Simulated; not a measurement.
# La4Te6, a composed functional: a self-consistent calculation at fixed positions

Program: an electronic-structure code (development build), plane waves with its own PAW datasets. The cell is a known structure type with other elements put in, at an estimated volume. It was generated, and needn't be a real material.

## Input

Lengths are in Å, energies in eV and positions fractional. Keys for the starting density, mixing and convergence are left out.

```yaml
crystal:
  lattice:
    - [0.0, 4.188232, 0.0]
    - [7.473262, -2.094116, 0.0]
    - [0.921879, 0.0, -10.24866]
  atoms:
    - { symbol: La, position: [0.61211, 0.22422, 0.55831] }
    - { symbol: La, position: [0.38789, 0.77578, 0.44169] }
    - { symbol: La, position: [0.20338, 0.40676, 0.85871] }
    - { symbol: La, position: [0.79662, 0.59324, 0.14129] }
    - { symbol: Te, position: [0.02929, 0.05858, 0.71286] }
    - { symbol: Te, position: [0.97071, 0.94142, 0.28714] }
    - { symbol: Te, position: [0.77848, 0.55696, 0.66021] }
    - { symbol: Te, position: [0.22152, 0.44304, 0.33979] }
    - { symbol: Te, position: [0.37395, 0.7479, 0.9647] }
    - { symbol: Te, position: [0.62605, 0.2521, 0.0353] }
kpoints:
  mp_grid: { grid: [5, 3, 2], shift: [0.0, 0.5, 0.5] }
magnetization:
  spin_polarized: false
scf:
  occupations: { method: fermi_dirac }
  lower_state_search: "off"
hamiltonian:
  pseudopotentials: { kind: paw }
  xc:
    exchange: { pbe: { weight: 1.0, kappa: 0.721, mu: 0.1635 } }
    correlation: lyp
basis:
  ecutwfc: 420
```

## Result

- Free energy: -66297.0809 eV per cell, -6629.7081 eV per atom (its zero depends on the PAW datasets)
- Energy extrapolated to zero smearing: -66297.0787 eV per cell
- Valence electrons: 140
- k-points at the start of the run: 15
- Spin: not polarised

Electrons near each atom are the smooth valence density's integral over a sphere (radii in Å: La 1.40, Te 1.40). The spheres may overlap, only waves up to 11 Å⁻¹ are summed, and the values aren't ionic charges.

| Atom | Electrons |
|---|---|
| La 1 | 8.41 |
| La 2 | 8.41 |
| La 3 | 8.41 |
| La 4 | 8.41 |
| Te 5 | 14.34 |
| Te 6 | 14.34 |
| Te 7 | 14.39 |
| Te 8 | 14.39 |
| Te 9 | 14.35 |
| Te 10 | 14.35 |

Long-wave Fourier components of the smooth valence density, as its integral over the cell times exp(-iG·r), in electrons:

| h k l | d, Å | Re | Im |
|---|---|---|---|
| 0 0 1 | 10.249 | 0.55 | 0.00 |
| 0 1 0 | 7.443 | -12.7 | 0.00 |
| 0 1 1 | 6.297 | 4.81 | 0.00 |
| 0 1 -1 | 5.781 | -11.5 | 0.00 |
| 0 0 2 | 5.124 | -2.89 | 0.00 |
| 0 1 2 | 4.409 | -15.8 | 0.00 |
| 0 1 -2 | 4.054 | 1.04 | 0.00 |
| 1 0 0 | 4.032 | 5.11 | 0.00 |
| 1 -1 0 | 4.032 | 5.11 | 0.00 |
| 1 0 1 | 3.783 | -18.3 | 0.00 |
| 1 -1 -1 | 3.783 | -18.3 | 0.00 |
| 0 2 0 | 3.722 | 4.98 | 0.00 |
| 1 0 -1 | 3.721 | -7.32 | 0.00 |
| 1 -1 1 | 3.721 | -7.32 | 0.00 |

This state isn't known to be the ground state.
